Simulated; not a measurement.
# Fe4B2O8, a composed functional: a self-consistent calculation at fixed positions

Program: an electronic-structure code (development build), plane waves with its own PAW datasets. The cell is a known structure type with other elements put in, at an estimated volume. It was generated, and needn't be a real material.

## Input

Lengths are in Å, energies in eV and positions fractional. Keys for the starting density, mixing and convergence are left out.

```yaml
crystal:
  lattice:
    - [0.0, 3.997906, 3.997906]
    - [3.997906, 0.0, 3.997906]
    - [3.997906, 3.997906, 0.0]
  atoms:
    - { symbol: Fe, position: [0.625, 0.625, 0.625] }
    - { symbol: Fe, position: [0.125, 0.625, 0.625] }
    - { symbol: Fe, position: [0.625, 0.625, 0.125] }
    - { symbol: Fe, position: [0.625, 0.125, 0.625] }
    - { symbol: B, position: [0.0, 0.0, 0.0] }
    - { symbol: B, position: [0.25, 0.25, 0.25] }
    - { symbol: O, position: [0.3657, 0.3657, 0.3657] }
    - { symbol: O, position: [0.3471, 0.8843, 0.8843] }
    - { symbol: O, position: [0.3657, 0.3657, 0.9029] }
    - { symbol: O, position: [0.8843, 0.3471, 0.8843] }
    - { symbol: O, position: [0.9029, 0.3657, 0.3657] }
    - { symbol: O, position: [0.8843, 0.8843, 0.8843] }
    - { symbol: O, position: [0.3657, 0.9029, 0.3657] }
    - { symbol: O, position: [0.8843, 0.8843, 0.3471] }
kpoints:
  mp_grid: { grid: [4, 4, 4], shift: [0.0, 0.0, 0.0] }
magnetization:
  spin_polarized: false
scf:
  occupations: { method: fermi_dirac }
  lower_state_search: "off"
hamiltonian:
  pseudopotentials: { kind: paw }
  xc: { exchange: { b88: 0.79, rpbe: 0.21 }, correlation: pbe }
basis:
  ecutwfc: 420
```

## Result

- Free energy: -22808.5715 eV per cell, -1629.1837 eV per atom (its zero depends on the PAW datasets)
- Energy extrapolated to zero smearing: -22808.3618 eV per cell
- Valence electrons: 118
- k-points at the start of the run: 8
- Spin: not polarised

Electrons near each atom are the smooth valence density's integral over a sphere (radii in Å: Fe 1.40, B 1.15, O 0.95). The spheres may overlap, only waves up to 11 Å⁻¹ are summed, and the values aren't ionic charges.

| Atom | Electrons |
|---|---|
| Fe 1 | 15.87 |
| Fe 2 | 15.87 |
| Fe 3 | 15.87 |
| Fe 4 | 15.87 |
| B 5 | 3.58 |
| B 6 | 3.58 |
| O 7 | 5.70 |
| O 8 | 5.70 |
| O 9 | 5.70 |
| O 10 | 5.70 |
| O 11 | 5.70 |
| O 12 | 5.70 |
| O 13 | 5.70 |
| O 14 | 5.70 |

Long-wave Fourier components of the smooth valence density, as its integral over the cell times exp(-iG·r), in electrons:

| h k l | d, Å | Re | Im |
|---|---|---|---|
| 0 0 1 | 4.616 | -14.6 | 14.6 |
| 0 1 0 | 4.616 | -14.6 | 14.6 |
| 1 0 0 | 4.616 | -14.6 | 14.6 |
| 1 1 1 | 4.616 | -14.6 | -14.6 |
| 1 2 1 | 2.827 | 2.40 | 0.00 |
| 2 1 1 | 2.827 | 2.40 | 0.00 |
| 0 1 -1 | 2.827 | 2.40 | 0.00 |
| 1 0 -1 | 2.827 | 2.40 | 0.00 |
| 1 1 2 | 2.827 | 2.40 | 0.00 |
| 1 -1 0 | 2.827 | 2.40 | 0.00 |
| 0 1 2 | 2.411 | 15.3 | 15.3 |
| 0 2 1 | 2.411 | 15.3 | 15.3 |
| 1 0 2 | 2.411 | 15.3 | 15.3 |
| 1 2 2 | 2.411 | 15.3 | -15.3 |

This state isn't known to be the ground state.
